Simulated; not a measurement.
# Sr8O8, r2SCAN +U: a self-consistent calculation at fixed positions

Program: an electronic-structure code (development build), plane waves with its own PAW datasets. The cell is a crystal's, with a point defect. It was generated, and needn't be a real material.

## Input

Lengths are in Å, energies in eV and positions fractional. Keys for the starting density, mixing and convergence are left out.

```yaml
crystal:
  lattice:
    - [0.0, 5.11806992, 5.11806992]
    - [5.11806992, 0.0, 5.11806992]
    - [5.11806992, 5.11806992, 0.0]
  atoms:
    - { symbol: Sr, position: [0.0, 0.0, 0.0] }
    - { symbol: Sr, position: [0.007249999, 0.007249999, 0.492750001] }
    - { symbol: Sr, position: [0.007249999, 0.492750001, 0.007249999] }
    - { symbol: Sr, position: [0.007249999, 0.492750001, 0.492750001] }
    - { symbol: Sr, position: [0.492750001, 0.007249999, 0.007249999] }
    - { symbol: Sr, position: [0.492750001, 0.007249999, 0.492750001] }
    - { symbol: Sr, position: [0.492750001, 0.492750001, 0.007249999] }
    - { symbol: Sr, position: [0.5, 0.5, 0.5] }
    - { symbol: O, position: [0.25, 0.25, 0.25] }
    - { symbol: O, position: [0.25, 0.25, 0.75] }
    - { symbol: O, position: [0.25, 0.75, 0.25] }
    - { symbol: O, position: [0.25, 0.75, 0.75] }
    - { symbol: O, position: [0.75, 0.25, 0.25] }
    - { symbol: O, position: [0.75, 0.25, 0.75] }
    - { symbol: O, position: [0.75, 0.75, 0.25] }
    - { symbol: O, position: [0.75, 0.75, 0.75], spin: 1.0 }
kpoints:
  mp_grid: { grid: [3, 3, 3], shift: [0.0, 0.0, 0.0] }
magnetization:
  spin_polarized: true
scf:
  occupations: { method: fermi_dirac }
hamiltonian:
  pseudopotentials: { kind: paw }
  xc: r2scan
  hubbard:
    projectors: all-electron-ortho-atomic
    sites: [{ species: O, l: p, u_eff: 6.7 }]
basis:
  ecutwfc: 500
total_charge: 1
```

## Result

- Free energy: -33012.6708 eV per cell, -2063.2919 eV per atom (its zero depends on the PAW datasets)
- Energy extrapolated to zero smearing: -33012.6708 eV per cell
- Valence electrons: 127
- k-points at the start of the run: 14 (the crystal's symmetry wasn't imposed)
- Spin: collinear
- Total spin moment of the cell: about 1.0 μB

Electrons near each atom are the smooth valence density's integral over a sphere (radii in Å: Sr 1.40, O 0.95). The spheres may overlap, only waves up to 11 Å⁻¹ are summed, and the values aren't ionic charges. The spin moments are the program's own, from other spheres that don't overlap.

| Atom | Electrons | Spin moment, μB |
|---|---|---|
| Sr 1 | 8.10 | 0.00 |
| Sr 2 | 8.09 | 0.00 |
| Sr 3 | 8.09 | 0.00 |
| Sr 4 | 8.08 | 0.01 |
| Sr 5 | 8.08 | 0.01 |
| Sr 6 | 8.09 | 0.00 |
| Sr 7 | 8.09 | 0.00 |
| Sr 8 | 8.10 | 0.00 |
| O 9 | 5.80 | 0.01 |
| O 10 | 5.75 | 0.00 |
| O 11 | 5.75 | 0.00 |
| O 12 | 5.75 | 0.00 |
| O 13 | 5.75 | 0.00 |
| O 14 | 5.75 | 0.00 |
| O 15 | 5.75 | 0.00 |
| O 16 | 5.49 | 0.91 |

Long-wave Fourier components of the smooth valence density, as its integral over the cell times exp(-iG·r), in electrons:

| h k l | d, Å | Re | Im |
|---|---|---|---|
| 0 0 1 | 5.910 | 0.00 | -2.42 |
| 0 1 0 | 5.910 | 0.00 | -2.42 |
| 1 0 0 | 5.910 | 0.00 | -2.42 |
| 1 1 1 | 5.910 | 0.00 | 2.42 |
| 0 1 1 | 5.118 | 0.33 | 0.00 |
| 1 0 1 | 5.118 | 0.48 | 0.00 |
| 1 1 0 | 5.118 | 0.48 | 0.00 |
| 0 1 -1 | 3.619 | -0.33 | 0.00 |
| 1 0 -1 | 3.619 | -0.20 | 0.00 |
| 1 1 2 | 3.619 | -0.20 | 0.00 |
| 1 2 1 | 3.619 | -0.20 | 0.00 |
| 1 -1 0 | 3.619 | -0.20 | 0.00 |
| 2 1 1 | 3.619 | -0.33 | 0.00 |
| 0 1 2 | 3.086 | 0.00 | -0.27 |

This state isn't known to be the ground state.
